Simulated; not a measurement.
# Rb4O11NC12, r2SCAN: a self-consistent calculation at fixed positions

Program: an electronic-structure code (development build), plane waves with its own PAW datasets. The cell is a crystal's, with a point defect. It was generated, and needn't be a real material.

## Input

Lengths are in Å, energies in eV and positions fractional. Keys for the starting density, mixing and convergence are left out.

```yaml
crystal:
  lattice:
    - [6.295141, 4.176448, -0.024962]
    - [5.828349, -4.18298, 3.67741]
    - [0.941223, 0.001614, -7.400205]
  atoms:
    - { symbol: Rb, position: [0.678152, 0.662305, 0.79268] }
    - { symbol: Rb, position: [0.663177, 0.661523, 0.291232] }
    - { symbol: Rb, position: [0.350624, 0.32943, 0.707899] }
    - { symbol: Rb, position: [0.322709, 0.34864, 0.21358] }
    - { symbol: O, position: [0.318634, 0.670655, 0.080876] }
    - { symbol: O, position: [0.323168, 0.670158, 0.572292] }
    - { symbol: O, position: [0.673333, 0.343499, 0.424586] }
    - { symbol: O, position: [0.670317, 0.325706, 0.911191] }
    - { symbol: O, position: [0.324325, 0.005923, 0.382104] }
    - { symbol: O, position: [0.316665, 0.018034, 0.870131] }
    - { symbol: "N", position: [0.995141, 0.675542, 0.969] }
    - { symbol: O, position: [0.001114, 0.670187, 0.455764] }
    - { symbol: O, position: [0.656436, 0.0057, 0.1499] }
    - { symbol: O, position: [0.674711, 0.996121, 0.633505] }
    - { symbol: O, position: [0.008707, 0.323453, 0.530843] }
    - { symbol: O, position: [0.001146, 0.325356, 0.037777] }
    - { symbol: C, position: [0.182613, 0.824812, 0.165899] }
    - { symbol: C, position: [0.155685, 0.834544, 0.670766] }
    - { symbol: C, position: [0.824452, 0.181404, 0.347128] }
    - { symbol: C, position: [0.822282, 0.175809, 0.850113] }
    - { symbol: C, position: [0.193461, 0.979125, 0.301375] }
    - { symbol: C, position: [0.180753, 0.997418, 0.814592] }
    - { symbol: C, position: [0.009547, 0.82351, 0.099961] }
    - { symbol: C, position: [0.003444, 0.801821, 0.583092] }
    - { symbol: C, position: [0.823864, 0.9914, 0.185304] }
    - { symbol: C, position: [0.821453, 0.998935, 0.694498] }
    - { symbol: C, position: [0.988634, 0.176538, 0.422805] }
    - { symbol: C, position: [0.017876, 0.165539, 0.891823] }
kpoints:
  mp_grid: { grid: [3, 3, 3], shift: [0.5, 0.5, 0.0] }
magnetization:
  spin_polarized: false
scf:
  occupations: { method: gaussian, width: 0.0955 }
  lower_state_search: "off"
hamiltonian:
  pseudopotentials: { kind: paw }
  xc: r2scan
total_charge: 1
basis:
  ecutwfc: 500
```

## Result

- Free energy: -22765.9530 eV per cell, -813.0697 eV per atom (its zero depends on the PAW datasets)
- Energy extrapolated to zero smearing: -22765.9075 eV per cell
- Valence electrons: 154
- k-points at the start of the run: 14
- Spin: not polarised

Electrons near each atom are the smooth valence density's integral over a sphere (radii in Å: Rb 1.40, O 0.95, N 1.02, C 1.06). The spheres may overlap, only waves up to 11 Å⁻¹ are summed, and the values aren't ionic charges.

| Atom | Electrons |
|---|---|
| Rb 1 | 7.45 |
| Rb 2 | 7.46 |
| Rb 3 | 7.46 |
| Rb 4 | 7.46 |
| O 5 | 5.97 |
| O 6 | 5.71 |
| O 7 | 5.80 |
| O 8 | 5.88 |
| O 9 | 5.90 |
| O 10 | 6.04 |
| N 11 | 4.98 |
| O 12 | 6.10 |
| O 13 | 5.82 |
| O 14 | 5.91 |
| O 15 | 5.93 |
| O 16 | 5.81 |
| C 17 | 5.55 |
| C 18 | 4.76 |
| C 19 | 4.84 |
| C 20 | 4.97 |
| C 21 | 5.16 |
| C 22 | 5.62 |
| C 23 | 4.99 |
| C 24 | 5.53 |
| C 25 | 4.75 |
| C 26 | 5.01 |
| C 27 | 5.05 |
| C 28 | 4.99 |

Long-wave Fourier components of the smooth valence density, as its integral over the cell times exp(-iG·r), in electrons:

| h k l | d, Å | Re | Im |
|---|---|---|---|
| 0 1 0 | 6.949 | 11.9 | -0.85 |
| 1 0 0 | 6.943 | 12.1 | -1.07 |
| 0 0 1 | 6.733 | -2.27 | -0.63 |
| 0 1 -1 | 6.343 | -1.52 | -2.53 |
| 1 1 0 | 6.244 | 12.7 | -0.28 |
| 1 0 1 | 5.584 | -1.75 | -0.76 |
| 1 1 -1 | 4.967 | 0.12 | -1.02 |
| 1 -1 1 | 4.443 | 3.02 | 2.70 |
| 1 0 -1 | 4.322 | 0.60 | -0.59 |
| 1 1 1 | 4.268 | 0.60 | -0.67 |
| 1 -1 0 | 4.179 | -3.21 | -1.59 |
| 0 1 1 | 4.060 | 3.25 | 0.46 |
| 1 2 -1 | 3.809 | 0.44 | 0.63 |
| 0 2 -1 | 3.805 | -1.20 | 0.83 |

This state isn't known to be the ground state.
